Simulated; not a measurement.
# RuSb2, a composed functional: a self-consistent calculation at fixed positions

Program: an electronic-structure code (development build), plane waves with its own PAW datasets. The cell is a known structure type with other elements put in, at an estimated volume. It was generated, and needn't be a real material.

## Input

Lengths are in Å, energies in eV and positions fractional. Keys for the starting density, mixing and convergence are left out.

```yaml
crystal:
  lattice:
    - [0.0, 3.296537, 3.296537]
    - [3.296537, 0.0, 3.296537]
    - [3.296537, 3.296537, 0.0]
  atoms:
    - { symbol: Ru, position: [0.0, 0.0, 0.0] }
    - { symbol: Sb, position: [0.25, 0.25, 0.25] }
    - { symbol: Sb, position: [0.75, 0.75, 0.75] }
kpoints:
  mp_grid: { grid: [5, 5, 5], shift: [0.0, 0.0, 0.0] }
magnetization:
  spin_polarized: false
scf:
  occupations: { method: fermi_dirac }
  lower_state_search: "off"
hamiltonian:
  pseudopotentials: { kind: paw }
  xc: { exchange: r2scan, correlation: pbe }
basis:
  ecutwfc: 500
```

## Result

- Free energy: -18887.5001 eV per cell, -6295.8334 eV per atom (its zero depends on the PAW datasets)
- Energy extrapolated to zero smearing: -18887.4709 eV per cell
- Valence electrons: 46
- k-points at the start of the run: 10
- Spin: not polarised

Electrons near each atom are the smooth valence density's integral over a sphere (radii in Å: Ru 1.40, Sb 1.40). The spheres may overlap, only waves up to 11 Å⁻¹ are summed, and the values aren't ionic charges.

| Atom | Electrons |
|---|---|
| Ru 1 | 15.06 |
| Sb 2 | 13.03 |
| Sb 3 | 13.03 |

Long-wave Fourier components of the smooth valence density, as its integral over the cell times exp(-iG·r), in electrons:

| h k l | d, Å | Re | Im |
|---|---|---|---|
| 0 1 0 | 3.807 | 11.6 | 0.00 |
| 1 0 0 | 3.807 | 11.6 | 0.00 |
| 0 0 1 | 3.807 | 11.6 | 0.00 |
| 1 1 1 | 3.807 | 11.6 | 0.00 |
| 1 1 0 | 3.296 | -8.52 | 0.00 |
| 0 1 1 | 3.296 | -8.52 | 0.00 |
| 1 0 1 | 3.296 | -8.52 | 0.00 |
| 1 -1 0 | 2.331 | 21.1 | 0.00 |
| 0 1 -1 | 2.331 | 21.1 | 0.00 |
| 1 0 -1 | 2.331 | 21.1 | 0.00 |
| 1 2 1 | 2.331 | 21.1 | 0.00 |
| 2 1 1 | 2.331 | 21.1 | 0.00 |
| 1 1 2 | 2.331 | 21.1 | 0.00 |
| 1 2 0 | 1.988 | 5.61 | 0.00 |

This state isn't known to be the ground state.
